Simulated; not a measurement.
# TiRb2Cl6, a composed functional: a self-consistent calculation at fixed positions

Program: an electronic-structure code (development build), plane waves with its own PAW datasets. The cell matches entry 1010193 of the Crystallography Open Database, at 0.999 times its volume per atom.

## Input

Lengths are in Å, energies in eV and positions fractional. Keys for the starting density, mixing and convergence are left out.

```yaml
crystal:
  lattice:
    - [0.0, 4.959005, 4.959005]
    - [4.959005, 0.0, 4.959005]
    - [4.959005, 4.959005, 0.0]
  atoms:
    - { symbol: Ti, position: [0.0, 0.0, 0.0] }
    - { symbol: Rb, position: [0.25, 0.25, 0.25] }
    - { symbol: Rb, position: [0.75, 0.75, 0.75] }
    - { symbol: Cl, position: [0.765, 0.235, 0.235] }
    - { symbol: Cl, position: [0.235, 0.765, 0.235] }
    - { symbol: Cl, position: [0.235, 0.765, 0.765] }
    - { symbol: Cl, position: [0.765, 0.235, 0.765] }
    - { symbol: Cl, position: [0.235, 0.235, 0.765] }
    - { symbol: Cl, position: [0.765, 0.765, 0.235] }
kpoints:
  mp_grid: { grid: [2, 2, 2], shift: [0, 0, 0] }
magnetization:
  spin_polarized: false
scf:
  occupations: { method: fermi_dirac }
hamiltonian:
  pseudopotentials: { kind: paw }
  xc:
    exchange: pbe
    correlation: pbe
    exx: { coeff: 0.116, omega: 0.294 }
total_charge: -2
basis:
  ecutwfc: 420
```

## Result

The hybrid ran on the mesh above. Its free energy and density were then corrected to a 3×3×3 mesh, by adding the change that a PBE run showed between the two meshes.

- Free energy: -15519.3358 eV per cell, -1724.3706 eV per atom (its zero depends on the PAW datasets)
- Valence electrons: 74
- k-points at the start of the run: 3
- Spin: not polarised

Electrons near each atom are the smooth valence density's integral over a sphere (radii in Å: Ti 1.40, Rb 1.40, Cl 1.28). The spheres may overlap, only waves up to 11 Å⁻¹ are summed, and the values aren't ionic charges.

| Atom | Electrons |
|---|---|
| Ti 1 | 11.52 |
| Rb 2 | 7.48 |
| Rb 3 | 7.48 |
| Cl 4 | 6.35 |
| Cl 5 | 6.35 |
| Cl 6 | 6.35 |
| Cl 7 | 6.35 |
| Cl 8 | 6.35 |
| Cl 9 | 6.35 |

Long-wave Fourier components of the smooth valence density, as its integral over the cell times exp(-iG·r), in electrons:

| h k l | d, Å | Re | Im |
|---|---|---|---|
| 0 0 1 | 5.726 | 13.5 | 0.00 |
| 0 1 0 | 5.726 | 13.5 | 0.00 |
| 1 0 0 | 5.726 | 13.5 | 0.00 |
| 1 1 1 | 5.726 | 13.5 | 0.00 |
| 0 1 1 | 4.959 | 8.27 | 0.00 |
| 1 0 1 | 4.959 | 8.27 | 0.00 |
| 1 1 0 | 4.959 | 8.27 | 0.00 |
| 1 2 1 | 3.506 | 9.75 | 0.00 |
| 2 1 1 | 3.506 | 9.75 | 0.00 |
| 0 1 -1 | 3.506 | 9.75 | 0.00 |
| 1 0 -1 | 3.506 | 9.75 | 0.00 |
| 1 1 2 | 3.506 | 9.75 | 0.00 |
| 1 -1 0 | 3.506 | 9.75 | 0.00 |
| 1 2 2 | 2.990 | 6.70 | 0.00 |

This state isn't known to be the ground state.
